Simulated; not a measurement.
# Tm2Ti4, PBE +U: a self-consistent calculation at fixed positions

Program: an electronic-structure code (development build), plane waves with its own PAW datasets. The cell is a known structure type with other elements put in, at an estimated volume. It was generated, and needn't be a real material.

## Input

Lengths are in Å, energies in eV and positions fractional. Keys for the starting density, mixing and convergence are left out.

```yaml
crystal:
  lattice:
    - [0.0, 3.7718523, 3.7718523]
    - [3.7718523, 0.0, 3.7718523]
    - [3.7718523, 3.7718523, 0.0]
  atoms:
    - { symbol: Tm, position: [0.125, 0.125, 0.125], spin: 2.0 }
    - { symbol: Tm, position: [0.875, 0.875, 0.875], spin: 2.0 }
    - { symbol: Ti, position: [0.5, 0.5, 0.5], spin: 1.0 }
    - { symbol: Ti, position: [0.0, 0.5, 0.5], spin: 1.0 }
    - { symbol: Ti, position: [0.5, 0.5, 0.0], spin: 1.0 }
    - { symbol: Ti, position: [0.5, 0.0, 0.5], spin: 1.0 }
kpoints:
  mp_grid: { grid: [4, 4, 4], shift: [0.0, 0.0, 0.0] }
magnetization:
  spin_polarized: true
scf:
  occupations: { method: fermi_dirac, width: 0.0276 }
hamiltonian:
  pseudopotentials: { kind: paw }
  xc: pbe
  hubbard:
    projectors: all-electron-ortho-atomic
    sites:
      - { species: Ti, l: d, u: 3.48, j: 0.5 }
      - { species: Tm, l: f, u: 5.29, j: 0.81 }
basis:
  ecutwfc: 420
```

## Result

- Free energy: -35806.3311 eV per cell, -5967.7219 eV per atom (its zero depends on the PAW datasets)
- Energy extrapolated to zero smearing: -35806.3282 eV per cell
- Valence electrons: 94
- k-points at the start of the run: 36 (the crystal's symmetry wasn't imposed)
- Spin: collinear
- Total spin moment of the cell: about 14.1 μB

Electrons near each atom are the smooth valence density's integral over a sphere (radii in Å: Tm 1.40, Ti 1.40). The spheres may overlap, only waves up to 11 Å⁻¹ are summed, and the values aren't ionic charges. The spin moments are the program's own, from other spheres that don't overlap.

| Atom | Electrons | Spin moment, μB |
|---|---|---|
| Tm 1 | 20.98 | 2.38 |
| Tm 2 | 20.98 | 2.37 |
| Ti 3 | 11.29 | 1.49 |
| Ti 4 | 11.29 | 1.49 |
| Ti 5 | 11.29 | 1.49 |
| Ti 6 | 11.29 | 1.49 |

Long-wave Fourier components of the smooth valence density, as its integral over the cell times exp(-iG·r), in electrons:

| h k l | d, Å | Re | Im |
|---|---|---|---|
| 0 1 0 | 4.355 | 7.84 | 0.00 |
| 1 0 0 | 4.355 | 7.84 | 0.00 |
| 1 1 1 | 4.355 | -7.84 | 0.00 |
| 0 0 1 | 4.355 | 7.84 | 0.00 |
| 1 -1 0 | 2.667 | 29.0 | 0.00 |
| 1 2 1 | 2.667 | -29.0 | 0.00 |
| 2 1 1 | 2.667 | -29.0 | 0.00 |
| 0 1 -1 | 2.667 | 29.0 | 0.00 |
| 1 0 -1 | 2.667 | 29.0 | 0.00 |
| 1 1 2 | 2.667 | -29.0 | 0.00 |
| 1 2 0 | 2.275 | -29.3 | 0.00 |
| 1 -1 1 | 2.275 | 29.3 | 0.00 |
| 1 -1 -1 | 2.275 | 29.3 | 0.00 |
| 2 1 0 | 2.275 | -29.3 | 0.00 |

This state isn't known to be the ground state. An open f shell has many self-consistent states, and a run often ends in a higher one.
